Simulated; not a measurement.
# Ba4Fe8, r2SCAN with spin-orbit coupling: a self-consistent calculation at fixed positions

Program: an electronic-structure code (development build), plane waves with its own PAW datasets. The cell is a known structure type with other elements put in, then strained and with its atoms displaced. It was generated, and needn't be a real material.

## Input

Lengths are in Å, energies in eV and positions fractional. Keys for the starting density, mixing and convergence are left out.

```yaml
crystal:
  lattice:
    - [6.237819, -0.001037, 0.029775]
    - [-3.119808, 5.571712, 0.068145]
    - [0.047317, 0.152364, 10.216953]
  atoms:
    - { symbol: Ba, position: [0.678334, 0.342824, 0.050304] }
    - { symbol: Ba, position: [0.341453, 0.675206, 0.558628] }
    - { symbol: Ba, position: [0.679711, 0.332729, 0.441867] }
    - { symbol: Ba, position: [0.322409, 0.651813, 0.946588] }
    - { symbol: Fe, position: [0.171747, 0.321194, 0.246683] }
    - { symbol: Fe, position: [0.843567, 0.165635, 0.751999] }
    - { symbol: Fe, position: [0.678121, 0.83513, 0.25073] }
    - { symbol: Fe, position: [0.824473, 0.664107, 0.74759] }
    - { symbol: Fe, position: [0.172337, 0.855414, 0.248016] }
    - { symbol: Fe, position: [0.326878, 0.156366, 0.755426] }
    - { symbol: Fe, position: [0.992135, 0.999748, 0.006032] }
    - { symbol: Fe, position: [0.005449, 0.998807, 0.498821] }
kpoints:
  mp_grid: { grid: [4, 3, 2], shift: [0.0, 0.5, 0.0] }
magnetization:
  noncollinear: true
  spin_orbit: true
scf:
  occupations: { method: gaussian, width: 0.0459 }
hamiltonian:
  pseudopotentials: { kind: paw_fr }
  xc: r2scan
basis:
  ecutwfc: 500
```

## Result

- Free energy: -59652.6026 eV per cell, -4971.0502 eV per atom (its zero depends on the PAW datasets)
- Energy extrapolated to zero smearing: -59652.5807 eV per cell
- Valence electrons: 168
- k-points at the start of the run: 14
- Spin: spinor wavefunctions, with every site's spin moment under 0.01 μB

Electrons near each atom are the smooth valence density's integral over a sphere (radii in Å: Ba 1.40, Fe 1.40). The spheres may overlap, only waves up to 11 Å⁻¹ are summed, and the values aren't ionic charges.

| Atom | Electrons |
|---|---|
| Ba 1 | 7.35 |
| Ba 2 | 7.34 |
| Ba 3 | 7.34 |
| Ba 4 | 7.35 |
| Fe 5 | 15.00 |
| Fe 6 | 14.99 |
| Fe 7 | 14.99 |
| Fe 8 | 14.99 |
| Fe 9 | 14.99 |
| Fe 10 | 14.98 |
| Fe 11 | 15.00 |
| Fe 12 | 14.99 |

Long-wave Fourier components of the smooth valence density, as its integral over the cell times exp(-iG·r), in electrons:

| h k l | d, Å | Re | Im |
|---|---|---|---|
| 0 0 1 | 10.213 | 1.18 | -0.52 |
| 0 1 0 | 5.569 | 32.3 | -1.14 |
| 1 -1 0 | 5.444 | 33.3 | -0.86 |
| 1 0 0 | 5.441 | 31.0 | 0.32 |
| 0 0 2 | 5.107 | -36.5 | -0.63 |
| 0 1 1 | 4.952 | 14.1 | -4.01 |
| 1 0 1 | 4.848 | -15.8 | -0.54 |
| 0 1 -1 | 4.830 | -15.6 | 1.43 |
| 1 -1 -1 | 4.817 | -13.9 | 3.71 |
| 1 -1 1 | 4.791 | 14.9 | -1.68 |
| 1 0 -1 | 4.757 | 16.7 | 0.34 |
| 0 1 2 | 3.821 | 3.91 | 1.01 |
| 1 0 2 | 3.767 | 5.13 | -0.48 |
| 1 -1 -2 | 3.736 | 0.72 | 2.41 |

This state isn't known to be the ground state.
